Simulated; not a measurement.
# Sn4S4, PBE: a self-consistent calculation at fixed positions

Program: an electronic-structure code (development build), plane waves with its own PAW datasets. The cell is a known structure type with other elements put in, then strained and with its atoms displaced. It was generated, and needn't be a real material.

## Input

Lengths are in Å, energies in eV and positions fractional. Keys for the starting density, mixing and convergence are left out.

```yaml
crystal:
  lattice:
    - [-12.955459, -0.006562, -0.255222]
    - [0.047965, -3.336443, 2.56468]
    - [0.051267, 3.224217, 2.419439]
  atoms:
    - { symbol: Sn, position: [0.834874, 0.914513, 0.029108] }
    - { symbol: Sn, position: [0.161653, 0.02828, 0.96165] }
    - { symbol: Sn, position: [0.657373, 0.443223, 0.577048] }
    - { symbol: Sn, position: [0.334623, 0.535878, 0.461448] }
    - { symbol: S, position: [0.962061, 0.201776, 0.421829] }
    - { symbol: S, position: [0.046583, 0.358353, 0.156943] }
    - { symbol: S, position: [0.54071, 0.707017, 0.878965] }
    - { symbol: S, position: [0.44276, 0.934289, 0.682062] }
kpoints:
  mp_grid: { grid: [2, 5, 5], shift: [0.0, 0.5, 0.0] }
magnetization:
  spin_polarized: false
scf:
  occupations: { method: fermi_dirac }
  lower_state_search: "off"
hamiltonian:
  pseudopotentials: { kind: paw }
  xc: pbe
basis:
  ecutwfc: 420
```

## Result

- Free energy: -27697.5339 eV per cell, -3462.1917 eV per atom (its zero depends on the PAW datasets)
- Energy extrapolated to zero smearing: -27697.4478 eV per cell
- Valence electrons: 80
- k-points at the start of the run: 26
- Spin: not polarised

Electrons near each atom are the smooth valence density's integral over a sphere (radii in Å: Sn 1.40, S 1.32). The spheres may overlap, only waves up to 11 Å⁻¹ are summed, and the values aren't ionic charges.

| Atom | Electrons |
|---|---|
| Sn 1 | 12.17 |
| Sn 2 | 12.44 |
| Sn 3 | 12.40 |
| Sn 4 | 12.36 |
| S 5 | 5.94 |
| S 6 | 6.18 |
| S 7 | 5.95 |
| S 8 | 5.90 |

Long-wave Fourier components of the smooth valence density, as its integral over the cell times exp(-iG·r), in electrons:

| h k l | d, Å | Re | Im |
|---|---|---|---|
| 1 0 0 | 12.948 | -0.14 | -1.07 |
| 2 0 0 | 6.474 | -5.34 | -0.43 |
| 3 0 0 | 4.316 | 0.70 | -0.31 |
| 0 1 0 | 4.052 | 0.51 | 0.69 |
| 1 -1 0 | 3.902 | 17.3 | 7.52 |
| 0 0 1 | 3.882 | 0.88 | 3.81 |
| 1 1 0 | 3.834 | 14.3 | -9.23 |
| 1 0 -1 | 3.752 | 18.9 | 11.7 |
| 1 0 1 | 3.686 | 14.3 | -9.56 |
| 2 -1 0 | 3.484 | 10.0 | 5.19 |
| 2 1 0 | 3.388 | -8.73 | 0.39 |
| 2 0 -1 | 3.378 | -8.11 | -4.32 |
| 2 0 1 | 3.283 | 6.47 | -4.68 |
| 0 1 -1 | 3.278 | 30.8 | 4.50 |

This state isn't known to be the ground state.
